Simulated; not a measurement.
# B2Os3Lu, HSE06: a self-consistent calculation at fixed positions

Program: an electronic-structure code (development build), plane waves with its own PAW datasets. The cell is strained, with displaced atoms. It was generated, and needn't be a real material.

## Input

Lengths are in Å, energies in eV and positions fractional. Keys for the starting density, mixing and convergence are left out.

```yaml
crystal:
  lattice:
    - [5.49551, 0.01404, -0.022583]
    - [-2.735596, 4.687855, 0.025476]
    - [-0.012685, 0.0092, 3.061722]
  atoms:
    - { symbol: B, position: [0.337356, 0.687588, 0.051303] }
    - { symbol: B, position: [0.669778, 0.321298, 0.042051] }
    - { symbol: Os, position: [0.525677, 0.00284, 0.438314], spin: 2.0 }
    - { symbol: Os, position: [0.530123, 0.500236, 0.498579], spin: 2.0 }
    - { symbol: Os, position: [0.01508, 0.497369, 0.462929], spin: 2.0 }
    - { symbol: Lu, position: [0.996674, 0.976273, 0.966846] }
kpoints:
  mp_grid: { grid: [2, 2, 4], shift: [0, 0, 0] }
magnetization:
  spin_polarized: true
scf:
  occupations: { method: fermi_dirac, width: 0.0225 }
hamiltonian:
  pseudopotentials: { kind: paw }
  xc: hse06
basis:
  ecutwfc: 420
```

## Result

The hybrid ran on the mesh above. Its free energy and density were then corrected to a 4×4×6 mesh, by adding the change that a PBE run showed between the two meshes.

- Free energy: -49202.8046 eV per cell, -8200.4674 eV per atom (its zero depends on the PAW datasets)
- Valence electrons: 79
- k-points at the start of the run: 12
- Spin: collinear, with every site's spin moment under 0.01 μB

Electrons near each atom are the smooth valence density's integral over a sphere (radii in Å: B 1.15, Os 1.40, Lu 1.40). The spheres may overlap, only waves up to 11 Å⁻¹ are summed, and the values aren't ionic charges.

| Atom | Electrons |
|---|---|
| B 1 | 3.54 |
| B 2 | 3.63 |
| Os 3 | 15.54 |
| Os 4 | 15.22 |
| Os 5 | 15.32 |
| Lu 6 | 22.93 |

Long-wave Fourier components of the smooth valence density, as its integral over the cell times exp(-iG·r), in electrons:

| h k l | d, Å | Re | Im |
|---|---|---|---|
| 1 0 0 | 4.753 | 6.53 | 3.73 |
| 1 -1 0 | 4.732 | 5.67 | -1.86 |
| 0 1 0 | 4.695 | 6.38 | 2.76 |
| 0 0 1 | 3.062 | -7.12 | -3.13 |
| 2 -1 0 | 2.748 | 10.5 | 0.59 |
| 1 1 0 | 2.726 | 9.90 | 3.24 |
| 1 -2 0 | 2.714 | 9.60 | -2.78 |
| 1 -1 -1 | 2.583 | 19.7 | -10.6 |
| 1 0 -1 | 2.579 | 21.1 | -6.30 |
| 0 1 1 | 2.572 | 21.6 | 4.88 |
| 1 0 1 | 2.569 | 21.4 | 3.26 |
| 1 -1 1 | 2.559 | 21.7 | 5.81 |
| 0 1 -1 | 2.557 | 22.5 | 0.07 |
| 2 0 0 | 2.377 | 33.1 | -5.31 |

This state isn't known to be the ground state.
